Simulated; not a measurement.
# Pt2Sb4, r2SCAN with spin-orbit coupling: a self-consistent calculation at fixed positions

Program: an electronic-structure code (development build), plane waves with its own PAW datasets. The cell is a known structure type with other elements put in, then strained and with its atoms displaced. It was generated, and needn't be a real material.

## Input

Lengths are in Å, energies in eV and positions fractional. Keys for the starting density, mixing and convergence are left out.

```yaml
crystal:
  lattice:
    - [6.641799, 0.071793, -0.182112]
    - [0.06695, 6.215332, -0.023612]
    - [-0.085634, -0.011906, 3.233846]
  atoms:
    - { symbol: Pt, position: [0.03055, 0.962217, 0.93669] }
    - { symbol: Pt, position: [0.530254, 0.506345, 0.429633] }
    - { symbol: Sb, position: [0.586946, 0.153356, 0.071465] }
    - { symbol: Sb, position: [0.342701, 0.80458, 0.120678] }
    - { symbol: Sb, position: [0.145564, 0.320872, 0.479155] }
    - { symbol: Sb, position: [0.900007, 0.682762, 0.55071] }
kpoints:
  mp_grid: { grid: [3, 3, 6], shift: [0.0, 0.5, 0.5] }
magnetization:
  noncollinear: true
  spin_orbit: true
scf:
  occupations: { method: cold, width: 0.2102 }
hamiltonian:
  pseudopotentials: { kind: paw_fr }
  xc: r2scan
basis:
  ecutwfc: 500
```

## Result

- Free energy: -50975.1846 eV per cell, -8495.8641 eV per atom (its zero depends on the PAW datasets)
- Energy extrapolated to zero smearing: -50975.1810 eV per cell
- Valence electrons: 96
- k-points at the start of the run: 27
- Spin: spinor wavefunctions, with every site's spin moment under 0.01 μB

Electrons near each atom are the smooth valence density's integral over a sphere (radii in Å: Pt 1.40, Sb 1.40). The spheres may overlap, only waves up to 11 Å⁻¹ are summed, and the values aren't ionic charges.

| Atom | Electrons |
|---|---|
| Pt 1 | 17.44 |
| Pt 2 | 17.21 |
| Sb 3 | 13.18 |
| Sb 4 | 13.51 |
| Sb 5 | 13.14 |
| Sb 6 | 13.42 |

Long-wave Fourier components of the smooth valence density, as its integral over the cell times exp(-iG·r), in electrons:

| h k l | d, Å | Re | Im |
|---|---|---|---|
| 1 0 0 | 6.633 | 0.16 | -6.82 |
| 0 1 0 | 6.214 | 0.41 | 6.02 |
| 1 1 0 | 4.584 | 13.2 | 3.01 |
| 1 -1 0 | 4.488 | 12.9 | -11.0 |
| 2 0 0 | 3.317 | 23.1 | -8.76 |
| 0 0 1 | 3.230 | -2.70 | -9.29 |
| 0 2 0 | 3.107 | -0.74 | 1.83 |
| 1 0 -1 | 2.968 | 0.86 | -19.7 |
| 2 1 0 | 2.952 | -27.3 | -0.71 |
| 2 -1 0 | 2.901 | 28.2 | -2.18 |
| 0 1 -1 | 2.874 | 34.0 | -2.10 |
| 0 1 1 | 2.858 | 30.3 | 5.43 |
| 1 0 1 | 2.845 | -6.76 | 13.3 |
| 1 2 0 | 2.837 | 15.8 | 13.3 |

This state isn't known to be the ground state.
